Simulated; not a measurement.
# Tm2Br2N4H4, a composed functional: a self-consistent calculation at fixed positions

Program: an electronic-structure code (development build), plane waves with its own PAW datasets. The cell is a known structure type with other elements put in, at an estimated volume. It was generated, and needn't be a real material.

## Input

Lengths are in Å, energies in eV and positions fractional. Keys for the starting density, mixing and convergence are left out.

```yaml
crystal:
  lattice:
    - [6.312583, 0.0, 0.0]
    - [0.0, 3.637245, 0.0]
    - [-1.818287, 0.0, 6.423981]
  atoms:
    - { symbol: Tm, position: [0.28161, 0.25, 0.10881] }
    - { symbol: Tm, position: [0.71839, 0.75, 0.89119] }
    - { symbol: Br, position: [0.2296, 0.75, 0.4254] }
    - { symbol: Br, position: [0.7704, 0.25, 0.5746] }
    - { symbol: "N", position: [0.1051, 0.75, 0.9081] }
    - { symbol: "N", position: [0.8949, 0.25, 0.0919] }
    - { symbol: H, position: [0.1292, 0.75, 0.7668] }
    - { symbol: H, position: [0.8708, 0.25, 0.2332] }
    - { symbol: "N", position: [0.5447, 0.75, 0.1597] }
    - { symbol: "N", position: [0.4553, 0.25, 0.8403] }
    - { symbol: H, position: [0.6506, 0.75, 0.3008] }
    - { symbol: H, position: [0.3494, 0.25, 0.6992] }
kpoints:
  mp_grid: { grid: [3, 5, 3], shift: [0.0, 0.5, 0.0] }
magnetization:
  spin_polarized: false
scf:
  occupations: { method: fermi_dirac, width: 0.0121 }
  lower_state_search: "off"
hamiltonian:
  pseudopotentials: { kind: paw }
  xc: { exchange: { slater: 0.25, rpw86: 0.75 }, correlation: pbe }
basis:
  ecutwfc: 420
```

## Result

- Free energy: -32923.1300 eV per cell, -2743.5942 eV per atom (its zero depends on the PAW datasets)
- Energy extrapolated to zero smearing: -32923.1224 eV per cell
- Valence electrons: 84
- k-points at the start of the run: 15
- Spin: not polarised

Electrons near each atom are the smooth valence density's integral over a sphere (radii in Å: Tm 1.40, Br 1.40, N 1.02, H 0.66). The spheres may overlap, only waves up to 11 Å⁻¹ are summed, and the values aren't ionic charges.

| Atom | Electrons |
|---|---|
| Tm 1 | 20.94 |
| Tm 2 | 20.94 |
| Br 3 | 6.06 |
| Br 4 | 6.06 |
| N 5 | 4.92 |
| N 6 | 4.92 |
| H 7 | 1.01 |
| H 8 | 1.01 |
| N 9 | 4.90 |
| N 10 | 4.90 |
| H 11 | 1.01 |
| H 12 | 1.01 |

Long-wave Fourier components of the smooth valence density, as its integral over the cell times exp(-iG·r), in electrons:

| h k l | d, Å | Re | Im |
|---|---|---|---|
| 0 0 1 | 6.424 | 34.2 | 0.00 |
| 1 0 0 | 6.074 | -7.99 | 0.00 |
| 1 0 -1 | 5.172 | 16.0 | 0.00 |
| 1 0 1 | 3.913 | -24.1 | 0.00 |
| 1 0 -2 | 3.226 | 24.8 | 0.00 |
| 0 0 2 | 3.212 | 8.30 | 0.00 |
| 0 1 1 | 3.165 | -15.4 | 0.00 |
| 0 1 -1 | 3.165 | 15.4 | 0.00 |
| 1 1 0 | 3.120 | -23.0 | 0.00 |
| 1 -1 0 | 3.120 | 23.0 | 0.00 |
| 2 0 -1 | 3.090 | -20.6 | 0.00 |
| 2 0 0 | 3.037 | -27.6 | 0.00 |
| 1 1 -1 | 2.975 | -20.1 | 0.00 |
| 1 -1 -1 | 2.975 | 20.1 | 0.00 |

This state isn't known to be the ground state.
